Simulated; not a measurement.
# Ba2Mg2F8, PBE: a self-consistent calculation at fixed positions

Program: an electronic-structure code (development build), plane waves with its own PAW datasets. The cell is disordered. It was generated, and needn't be a real material.

## Input

Lengths are in Å, energies in eV and positions fractional. Keys for the starting density, mixing and convergence are left out.

```yaml
crystal:
  lattice:
    - [5.065769, -3.915945, -0.194108]
    - [1.339412, 6.028922, -0.109087]
    - [-0.446992, 0.248597, 5.593401]
  atoms:
    - { symbol: Ba, position: [0.611764, 0.29227, 0.493479] }
    - { symbol: Ba, position: [0.819557, 0.870888, 0.888266] }
    - { symbol: Mg, position: [0.462132, 0.728445, 0.315846] }
    - { symbol: Mg, position: [0.345085, 0.343305, 0.956837] }
    - { symbol: F, position: [0.148646, 0.816877, 0.334099] }
    - { symbol: F, position: [0.045263, 0.305182, 0.664058] }
    - { symbol: F, position: [0.070377, 0.649246, 0.648959] }
    - { symbol: F, position: [0.993121, 0.308373, 0.278013] }
    - { symbol: F, position: [0.393797, 0.908829, 0.782868] }
    - { symbol: F, position: [0.741302, 0.259576, 0.039097] }
    - { symbol: F, position: [0.955022, 0.478922, 0.891683] }
    - { symbol: F, position: [0.935668, 0.555148, 0.183716] }
kpoints:
  mp_grid: { grid: [3, 3, 3], shift: [0.0, 0.5, 0.5] }
magnetization:
  spin_polarized: false
scf:
  occupations: { method: fermi_dirac }
  lower_state_search: "off"
hamiltonian:
  pseudopotentials: { kind: paw }
  xc: pbe
basis:
  ecutwfc: 420
```

## Result

- Free energy: -22202.5509 eV per cell, -1850.2126 eV per atom (its zero depends on the PAW datasets)
- Energy extrapolated to zero smearing: -22202.4258 eV per cell
- Valence electrons: 96
- k-points at the start of the run: 14
- Spin: not polarised

Electrons near each atom are the smooth valence density's integral over a sphere (radii in Å: Ba 1.40, Mg 1.40, F 0.96). The spheres may overlap, only waves up to 11 Å⁻¹ are summed, and the values aren't ionic charges.

| Atom | Electrons |
|---|---|
| Ba 1 | 7.35 |
| Ba 2 | 7.33 |
| Mg 3 | 8.78 |
| Mg 4 | 8.73 |
| F 5 | 6.61 |
| F 6 | 6.66 |
| F 7 | 6.57 |
| F 8 | 6.63 |
| F 9 | 6.63 |
| F 10 | 6.67 |
| F 11 | 6.61 |
| F 12 | 6.65 |

Long-wave Fourier components of the smooth valence density, as its integral over the cell times exp(-iG·r), in electrons:

| h k l | d, Å | Re | Im |
|---|---|---|---|
| 1 0 0 | 5.751 | 13.9 | -1.14 |
| 0 1 0 | 5.586 | -16.2 | -2.93 |
| 0 0 1 | 5.570 | 6.82 | 0.30 |
| 1 -1 0 | 5.292 | -24.9 | 1.55 |
| 1 0 -1 | 4.287 | -2.29 | 5.50 |
| 0 1 -1 | 4.041 | -7.64 | -12.5 |
| 1 -1 -1 | 3.985 | 4.34 | -2.14 |
| 0 1 1 | 3.854 | 0.35 | -4.25 |
| 1 0 1 | 3.766 | 3.31 | 8.50 |
| 1 -1 1 | 3.703 | 6.13 | 1.09 |
| 1 1 0 | 3.355 | -5.72 | -5.39 |
| 2 -1 0 | 3.165 | -12.2 | -6.71 |
| 1 -2 0 | 3.082 | -0.39 | 5.36 |
| 1 1 -1 | 3.015 | -0.26 | 18.1 |

This state isn't known to be the ground state.
